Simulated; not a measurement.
# LuLi, a composed functional: a self-consistent calculation at fixed positions

Program: an electronic-structure code (development build), plane waves with its own PAW datasets. The system is an isolated atom, molecule or cluster in a periodic box.

## Input

Lengths are in Å, energies in eV and positions fractional. Keys for the starting density, mixing and convergence are left out.

```yaml
crystal:
  lattice:
    - [10.398473, 0.0, 0.0]
    - [0.0, 11.744022, 0.0]
    - [0.0, 0.0, 10.457581]
  atoms:
    - { symbol: Lu, position: [0.448572744, 0.611015066, 0.574543903], spin: 2.0 }
    - { symbol: Li, position: [0.551427256, 0.388984934, 0.425456097] }
kpoints:
  mp_grid: { grid: [1, 1, 1], shift: [0.0, 0.0, 0.0] }
magnetization:
  spin_polarized: true
scf:
  occupations: { method: fermi_dirac }
hamiltonian:
  pseudopotentials: { kind: paw }
  xc: { exchange: b88, correlation: pbe }
basis:
  ecutwfc: 420
```

## Result

- Free energy: -14967.2373 eV per cell, -7483.6187 eV per atom (its zero depends on the PAW datasets)
- Energy extrapolated to zero smearing: -14967.1880 eV per cell
- Valence electrons: 28
- k-points at the start of the run: 1
- Spin: collinear
- Total spin moment of the cell: about 0.0 μB

Electrons near each atom are the smooth valence density's integral over a sphere (radii in Å: Lu 1.40, Li 1.40). The spheres may overlap, only waves up to 11 Å⁻¹ are summed, and the values aren't ionic charges. The spin moments are the program's own, from other spheres that don't overlap.

| Atom | Electrons | Spin moment, μB |
|---|---|---|
| Lu 1 | 22.64 | 0.01 |
| Li 2 | 2.32 | 0.01 |

Long-wave Fourier components of the smooth valence density, as its integral over the cell times exp(-iG·r), in electrons:

| h k l | d, Å | Re | Im |
|---|---|---|---|
| 0 1 0 | 11.744 | -20.7 | 13.7 |
| 0 0 1 | 10.458 | -23.8 | 9.55 |
| 1 0 0 | 10.399 | -25.3 | -6.71 |
| 0 1 1 | 7.810 | 10.3 | -18.8 |
| 0 1 -1 | 7.810 | 25.1 | -4.66 |
| 1 1 0 | 7.785 | 24.0 | -7.50 |
| 1 -1 0 | 7.785 | 13.6 | 17.5 |
| 1 0 1 | 7.374 | 25.3 | -2.95 |
| 1 0 -1 | 7.374 | 18.1 | 14.5 |
| 1 1 1 | 6.245 | -16.6 | 14.8 |
| 1 1 -1 | 6.245 | -24.6 | -1.86 |
| 1 -1 1 | 6.245 | -21.1 | -10.4 |
| 1 -1 -1 | 6.245 | -2.28 | -19.6 |
| 0 2 0 | 5.872 | 4.49 | -19.2 |

This state isn't known to be the ground state.
